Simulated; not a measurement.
# Pd4Be4, HSE06: a self-consistent calculation at fixed positions

Program: an electronic-structure code (development build), plane waves with its own PAW datasets. The cell is a known structure type with other elements put in, at an estimated volume. It was generated, and needn't be a real material.

## Input

Lengths are in Å, energies in eV and positions fractional. Keys for the starting density, mixing and convergence are left out.

```yaml
crystal:
  lattice:
    - [4.396623, 0.0, 0.0]
    - [0.0, 4.396623, 0.0]
    - [0.0, 0.0, 4.396623]
  atoms:
    - { symbol: Pd, position: [0.15, 0.15, 0.15] }
    - { symbol: Pd, position: [0.35, 0.85, 0.65] }
    - { symbol: Pd, position: [0.65, 0.35, 0.85] }
    - { symbol: Pd, position: [0.85, 0.65, 0.35] }
    - { symbol: Be, position: [0.844, 0.844, 0.844] }
    - { symbol: Be, position: [0.656, 0.156, 0.344] }
    - { symbol: Be, position: [0.344, 0.656, 0.156] }
    - { symbol: Be, position: [0.156, 0.344, 0.656] }
kpoints:
  mp_grid: { grid: [3, 3, 3], shift: [0, 0, 0] }
magnetization:
  spin_polarized: false
scf:
  occupations: { method: fermi_dirac }
hamiltonian:
  pseudopotentials: { kind: paw }
  xc: hse06
basis:
  ecutwfc: 420
```

## Result

The hybrid ran on the mesh above. Its free energy and density were then corrected to a 4×4×4 mesh, by adding the change that a PBE run showed between the two meshes.

- Free energy: -28276.6889 eV per cell, -3534.5861 eV per atom (its zero depends on the PAW datasets)
- Valence electrons: 80
- k-points at the start of the run: 4
- Spin: not polarised

Electrons near each atom are the smooth valence density's integral over a sphere (radii in Å: Pd 1.40, Be 1.31). The spheres may overlap, only waves up to 11 Å⁻¹ are summed, and the values aren't ionic charges.

| Atom | Electrons |
|---|---|
| Pd 1 | 17.80 |
| Pd 2 | 17.80 |
| Pd 3 | 17.80 |
| Pd 4 | 17.80 |
| Be 5 | 2.38 |
| Be 6 | 2.38 |
| Be 7 | 2.38 |
| Be 8 | 2.38 |

Long-wave Fourier components of the smooth valence density, as the integral over the cell of the density times exp(-iG·r), in electrons:

| h k l | d, Å | Re | Im |
|---|---|---|---|
| 0 1 1 | 3.109 | 0.00 | -21.7 |
| 0 1 -1 | 3.109 | 0.00 | -21.7 |
| 1 0 1 | 3.109 | 0.00 | -21.7 |
| 1 0 -1 | 3.109 | 0.00 | 21.7 |
| 1 1 0 | 3.109 | 0.00 | -21.7 |
| 1 -1 0 | 3.109 | 0.00 | -21.7 |
| 1 1 1 | 2.538 | 8.35 | 20.4 |
| 1 1 -1 | 2.538 | 8.35 | -20.4 |
| 1 -1 1 | 2.538 | 8.35 | -20.4 |
| 1 -1 -1 | 2.538 | 8.35 | 20.4 |
| 0 0 2 | 2.198 | -10.6 | 0.00 |
| 0 2 0 | 2.198 | -10.6 | 0.00 |
| 2 0 0 | 2.198 | -10.6 | 0.00 |
| 0 1 2 | 1.966 | 0.00 | -16.1 |

This state isn't known to be the ground state.
